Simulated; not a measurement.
# Ce2MnN3, r2SCAN +U: a self-consistent calculation at fixed positions

Program: an electronic-structure code (development build), plane waves with its own PAW datasets. The cell is strained, with displaced atoms. It was generated, and needn't be a real material.

## Input

Lengths are in Å, energies in eV and positions fractional. Keys for the starting density, mixing and convergence are left out.

```yaml
crystal:
  lattice:
    - [0.009871, 3.316603, -0.007159]
    - [3.623369, 0.010746, -0.007325]
    - [1.82879, 1.676623, -6.03259]
  atoms:
    - { symbol: Ce, position: [0.355359, 0.311406, 0.301855] }
    - { symbol: Ce, position: [0.581485, 0.671128, 0.753183] }
    - { symbol: Mn, position: [0.957346, 0.989413, 0.027084] }
    - { symbol: "N", position: [0.954239, 0.434005, 0.066967] }
    - { symbol: "N", position: [0.135623, 0.131535, 0.675598] }
    - { symbol: "N", position: [0.835793, 0.827448, 0.314257] }
kpoints:
  mp_grid: { grid: [6, 5, 3], shift: [0.5, 0.5, 0.0] }
magnetization:
  spin_polarized: false
scf:
  occupations: { method: fermi_dirac }
hamiltonian:
  pseudopotentials: { kind: paw }
  xc: r2scan
  hubbard:
    projectors: all-electron-ortho-atomic
    sites:
      - { species: Ce, l: f, u: 4.46, j: 0.52 }
      - { species: Mn, l: d, u: 5.03, j: 0.68 }
basis:
  ecutwfc: 500
```

## Result

- Free energy: -18235.2415 eV per cell, -3039.2069 eV per atom (its zero depends on the PAW datasets)
- Energy extrapolated to zero smearing: -18235.2072 eV per cell
- Valence electrons: 54
- k-points at the start of the run: 45
- Spin: not polarised

Electrons near each atom are the smooth valence density's integral over a sphere (radii in Å: Ce 1.40, Mn 1.40, N 1.02). The spheres may overlap, only waves up to 11 Å⁻¹ are summed, and the values aren't ionic charges.

| Atom | Electrons |
|---|---|
| Ce 1 | 9.79 |
| Ce 2 | 9.51 |
| Mn 3 | 16.41 |
| N 4 | 5.38 |
| N 5 | 5.00 |
| N 6 | 5.11 |

Eigenvalues of the Hubbard occupation matrices (for one spin):

- Ce 1 4f: 0.02 0.03 0.04 0.05 0.06 0.08 0.10
- Ce 2 4f: 0.02 0.04 0.05 0.05 0.07 0.08 0.10
- Mn 3 3d: 0.21 0.39 0.49 0.86 0.88

Long-wave Fourier components of the smooth valence density, as its integral over the cell times exp(-iG·r), in electrons:

| h k l | d, Å | Re | Im |
|---|---|---|---|
| 0 0 1 | 6.025 | 10.9 | -3.86 |
| 0 1 1 | 3.474 | 1.85 | 0.66 |
| 0 1 0 | 3.466 | 7.42 | -0.53 |
| 1 0 1 | 3.201 | 12.5 | 0.86 |
| 1 0 0 | 3.194 | 10.7 | 2.77 |
| 0 0 2 | 3.013 | -0.43 | -3.41 |
| 0 1 2 | 2.696 | 4.89 | -3.92 |
| 0 1 -1 | 2.685 | 7.93 | 0.85 |
| 1 0 2 | 2.563 | 11.8 | -4.06 |
| 1 0 -1 | 2.552 | 9.27 | 7.30 |
| 1 1 1 | 2.454 | 17.4 | 2.56 |
| 1 -1 0 | 2.439 | 16.8 | 2.66 |
| 1 1 2 | 2.277 | 3.00 | -0.44 |
| 1 1 0 | 2.268 | 3.13 | 0.40 |

This state isn't known to be the ground state.
